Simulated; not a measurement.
# HfPb3, r2SCAN: a self-consistent calculation at fixed positions

Program: an electronic-structure code (development build), plane waves with its own PAW datasets. The cell is a known structure type with other elements put in, at an estimated volume. It was generated, and needn't be a real material.

## Input

Lengths are in Å, energies in eV and positions fractional. Keys for the starting density, mixing and convergence are left out.

```yaml
crystal:
  lattice:
    - [4.785525, 0.0, 0.0]
    - [0.0, 4.785525, 0.0]
    - [0.0, 0.0, 4.785525]
  atoms:
    - { symbol: Hf, position: [0.0, 0.0, 0.0] }
    - { symbol: Pb, position: [0.0, 0.5, 0.5] }
    - { symbol: Pb, position: [0.5, 0.0, 0.5] }
    - { symbol: Pb, position: [0.5, 0.5, 0.0] }
kpoints:
  mp_grid: { grid: [4, 4, 4], shift: [0.5, 0.5, 0.5] }
magnetization:
  spin_polarized: false
scf:
  occupations: { method: fermi_dirac }
  lower_state_search: "off"
hamiltonian:
  pseudopotentials: { kind: paw }
  xc: r2scan
basis:
  ecutwfc: 500
```

## Result

- Free energy: -51494.7533 eV per cell, -12873.6883 eV per atom (its zero depends on the PAW datasets)
- Energy extrapolated to zero smearing: -51494.7236 eV per cell
- Valence electrons: 68
- k-points at the start of the run: 4
- Spin: not polarised

Electrons near each atom are the smooth valence density's integral over a sphere (radii in Å: Hf 1.40, Pb 1.40). The spheres may overlap, only waves up to 11 Å⁻¹ are summed, and the values aren't ionic charges.

| Atom | Electrons |
|---|---|
| Hf 1 | 23.66 |
| Pb 2 | 12.07 |
| Pb 3 | 12.07 |
| Pb 4 | 12.07 |

Long-wave Fourier components of the smooth valence density, as its integral over the cell times exp(-iG·r), in electrons:

| h k l | d, Å | Re | Im |
|---|---|---|---|
| 0 0 1 | 4.785 | 11.0 | 0.00 |
| 0 1 0 | 4.785 | 11.0 | 0.00 |
| 1 0 0 | 4.785 | 11.0 | 0.00 |
| 0 1 1 | 3.384 | 10.1 | 0.00 |
| 0 1 -1 | 3.384 | 10.1 | 0.00 |
| 1 0 1 | 3.384 | 10.1 | 0.00 |
| 1 0 -1 | 3.384 | 10.1 | 0.00 |
| 1 1 0 | 3.384 | 10.1 | 0.00 |
| 1 -1 0 | 3.384 | 10.1 | 0.00 |
| 1 1 1 | 2.763 | 36.8 | 0.00 |
| 1 1 -1 | 2.763 | 36.8 | 0.00 |
| 1 -1 1 | 2.763 | 36.8 | 0.00 |
| 1 -1 -1 | 2.763 | 36.8 | 0.00 |
| 0 0 2 | 2.393 | 31.5 | 0.00 |

This state isn't known to be the ground state.
